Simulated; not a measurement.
# Mo2S4, a composed functional: a self-consistent calculation at fixed positions

Program: an electronic-structure code (development build), plane waves with its own PAW datasets. The cell matches entry 1010993 of the Crystallography Open Database, at 0.974 times its volume per atom.

## Input

Lengths are in Å, energies in eV and positions fractional. Keys for the starting density, mixing and convergence are left out.

```yaml
crystal:
  lattice:
    - [3.12241543, 0.0, 0.0]
    - [-1.56120771, 2.70409106, 0.0]
    - [0.0, 0.0, 12.19228882]
  atoms:
    - { symbol: Mo, position: [0.3333, 0.6667, 0.25] }
    - { symbol: Mo, position: [0.6666, 0.3333, 0.75] }
    - { symbol: S, position: [0.3333, 0.6667, 0.621] }
    - { symbol: S, position: [0.6666, 0.3333, 0.121] }
    - { symbol: S, position: [0.3333, 0.6667, 0.879] }
    - { symbol: S, position: [0.6667, 0.3334, 0.379] }
kpoints:
  mp_grid: { grid: [7, 7, 2], shift: [0.0, 0.0, 0.0] }
magnetization:
  spin_polarized: false
scf:
  occupations: { method: fermi_dirac, width: 0.0485 }
  lower_state_search: "off"
hamiltonian:
  pseudopotentials: { kind: paw }
  xc: { exchange: { rpbe: 0.2, rpw86: 0.8 }, correlation: pbe }
basis:
  ecutwfc: 420
```

## Result

- Free energy: -13641.4794 eV per cell, -2273.5799 eV per atom (its zero depends on the PAW datasets)
- Energy extrapolated to zero smearing: -13641.4794 eV per cell
- Valence electrons: 52
- k-points at the start of the run: 50
- Spin: not polarised

Electrons near each atom are the smooth valence density's integral over a sphere (radii in Å: Mo 1.40, S 1.32). The spheres may overlap, only waves up to 11 Å⁻¹ are summed, and the values aren't ionic charges.

| Atom | Electrons |
|---|---|
| Mo 1 | 13.00 |
| Mo 2 | 13.00 |
| S 3 | 5.53 |
| S 4 | 5.53 |
| S 5 | 5.53 |
| S 6 | 5.53 |

Long-wave Fourier components of the smooth valence density, as its integral over the cell times exp(-iG·r), in electrons:

| h k l | d, Å | Re | Im |
|---|---|---|---|
| 0 0 2 | 6.096 | -22.7 | 0.00 |
| 0 0 4 | 3.048 | 5.02 | 0.00 |
| 1 0 0 | 2.704 | -11.2 | 0.00 |
| 1 -1 0 | 2.704 | -11.2 | 0.00 |
| 0 1 0 | 2.704 | -11.2 | 0.00 |
| 1 0 1 | 2.640 | -6.60 | 0.00 |
| 1 0 -1 | 2.640 | 6.60 | 0.00 |
| 1 -1 1 | 2.640 | 6.60 | 0.00 |
| 1 -1 -1 | 2.640 | -6.60 | 0.00 |
| 0 1 1 | 2.640 | 6.60 | 0.00 |
| 0 1 -1 | 2.640 | -6.60 | 0.00 |
| 1 0 2 | 2.472 | 5.90 | 0.00 |
| 1 0 -2 | 2.472 | 5.90 | 0.00 |
| 1 -1 2 | 2.472 | 5.90 | 0.00 |

This state isn't known to be the ground state.
